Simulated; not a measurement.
# Ca2Ga2, PBE0: a self-consistent calculation at fixed positions

Program: an electronic-structure code (development build), plane waves with its own PAW datasets. The cell is a known structure type with other elements put in, at an estimated volume. It was generated, and needn't be a real material.

## Input

Lengths are in Å, energies in eV and positions fractional. Keys for the starting density, mixing and convergence are left out.

```yaml
crystal:
  lattice:
    - [4.748836, 0.0, 0.0]
    - [2.374418, -5.63334, 0.0]
    - [0.0, 0.0, -3.901639]
  atoms:
    - { symbol: Ca, position: [0.14, 0.72, 0.75] }
    - { symbol: Ca, position: [0.86, 0.28, 0.25] }
    - { symbol: Ga, position: [0.438, 0.124, 0.75] }
    - { symbol: Ga, position: [0.562, 0.876, 0.25] }
kpoints:
  mp_grid: { grid: [3, 2, 3], shift: [0, 0, 0] }
magnetization:
  spin_polarized: false
scf:
  occupations: { method: methfessel_paxton, width: 0.0982 }
hamiltonian:
  pseudopotentials: { kind: paw }
  xc: pbe0
basis:
  ecutwfc: 420
```

## Result

The hybrid ran on the mesh above. Its free energy and density were then corrected to a 4×3×5 mesh, by adding the change that a PBE run showed between the two meshes.

- Free energy: -11204.1878 eV per cell, -2801.0469 eV per atom (its zero depends on the PAW datasets)
- Valence electrons: 46
- k-points at the start of the run: 8
- Spin: not polarised

Electrons near each atom are the smooth valence density's integral over a sphere (radii in Å: Ca 1.40, Ga 1.40). The spheres may overlap, only waves up to 11 Å⁻¹ are summed, and the values aren't ionic charges.

| Atom | Electrons |
|---|---|
| Ca 1 | 8.36 |
| Ca 2 | 8.36 |
| Ga 3 | 12.16 |
| Ga 4 | 12.16 |

Long-wave Fourier components of the smooth valence density, as its integral over the cell times exp(-iG·r), in electrons:

| h k l | d, Å | Re | Im |
|---|---|---|---|
| 0 1 0 | 5.633 | 13.5 | 0.00 |
| 1 0 0 | 4.376 | -10.9 | 0.00 |
| 1 1 0 | 4.376 | -10.8 | 0.00 |
| 0 1 1 | 3.208 | 1.75 | 0.00 |
| 0 1 -1 | 3.208 | -1.75 | 0.00 |
| 1 2 0 | 2.946 | -16.6 | 0.00 |
| 1 -1 0 | 2.946 | -16.6 | 0.00 |
| 1 0 1 | 2.912 | 15.2 | 0.00 |
| 1 0 -1 | 2.912 | -15.2 | 0.00 |
| 1 1 1 | 2.912 | -15.2 | 0.00 |
| 1 1 -1 | 2.912 | 15.2 | 0.00 |
| 0 2 0 | 2.817 | -9.65 | 0.00 |
| 2 1 0 | 2.374 | 24.5 | 0.00 |
| 1 2 1 | 2.351 | -18.5 | 0.00 |

This state isn't known to be the ground state.
